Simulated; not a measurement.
# In5Hg5, r2SCAN: a self-consistent calculation at fixed positions

Program: an electronic-structure code (development build), plane waves with its own PAW datasets. The cell is a slab in vacuum. It was generated, and needn't be a real material.

## Input

Lengths are in Å, energies in eV and positions fractional. Keys for the starting density, mixing and convergence are left out.

```yaml
crystal:
  lattice:
    - [4.564551, 0.0, 0.0]
    - [0.009286, -3.458993, 0.0]
    - [0.0, 0.0, 21.021399]
  atoms:
    - { symbol: In, position: [0.33125, 0.338492, 0.064496] }
    - { symbol: In, position: [0.13518, 0.661447, 0.200682] }
    - { symbol: In, position: [0.775571, 0.278904, 0.337339] }
    - { symbol: In, position: [0.575484, 0.889698, 0.45395] }
    - { symbol: In, position: [0.245247, 0.428043, 0.587225] }
    - { symbol: Hg, position: [0.827167, 0.782781, 0.062582] }
    - { symbol: Hg, position: [0.624345, 0.298881, 0.188596] }
    - { symbol: Hg, position: [0.282087, 0.817468, 0.31575] }
    - { symbol: Hg, position: [0.073759, 0.395504, 0.45155] }
    - { symbol: Hg, position: [0.708347, 0.89824, 0.584053] }
kpoints:
  mp_grid: { grid: [4, 5, 1], shift: [0.0, 0.5, 0.0] }
magnetization:
  spin_polarized: false
scf:
  occupations: { method: fermi_dirac }
  lower_state_search: "off"
hamiltonian:
  pseudopotentials: { kind: paw }
  xc: r2scan
basis:
  ecutwfc: 500
```

## Result

- Free energy: -97195.9247 eV per cell, -9719.5925 eV per atom (its zero depends on the PAW datasets)
- Energy extrapolated to zero smearing: -97195.8566 eV per cell
- Valence electrons: 165
- k-points at the start of the run: 11
- Spin: not polarised

Electrons near each atom are the smooth valence density's integral over a sphere (radii in Å: In 1.40, Hg 1.40). The spheres may overlap, only waves up to 11 Å⁻¹ are summed, and the values aren't ionic charges.

| Atom | Electrons |
|---|---|
| In 1 | 11.48 |
| In 2 | 11.65 |
| In 3 | 11.53 |
| In 4 | 11.56 |
| In 5 | 11.46 |
| Hg 6 | 18.67 |
| Hg 7 | 18.77 |
| Hg 8 | 18.78 |
| Hg 9 | 18.76 |
| Hg 10 | 18.71 |

Long-wave Fourier components of the smooth valence density, as its integral over the cell times exp(-iG·r), in electrons:

| h k l | d, Å | Re | Im |
|---|---|---|---|
| 0 0 1 | 21.021 | -32.4 | -65.1 |
| 0 0 2 | 10.511 | 20.7 | -27.8 |
| 0 0 3 | 7.007 | -3.73 | -1.87 |
| 0 0 4 | 5.255 | -8.97 | -23.6 |
| 1 0 0 | 4.564 | -2.16 | 6.45 |
| 1 0 1 | 4.461 | -5.39 | 7.10 |
| 1 0 -1 | 4.461 | 2.88 | 4.65 |
| 0 0 5 | 4.204 | 17.0 | -15.3 |
| 1 0 2 | 4.187 | 24.5 | 16.8 |
| 1 0 -2 | 4.187 | -7.55 | 1.08 |
| 1 0 3 | 3.825 | 4.28 | -17.5 |
| 1 0 -3 | 3.825 | -0.96 | 6.12 |
| 0 0 6 | 3.504 | -12.5 | -3.01 |
| 0 1 0 | 3.459 | -7.03 | 6.30 |

This state isn't known to be the ground state.
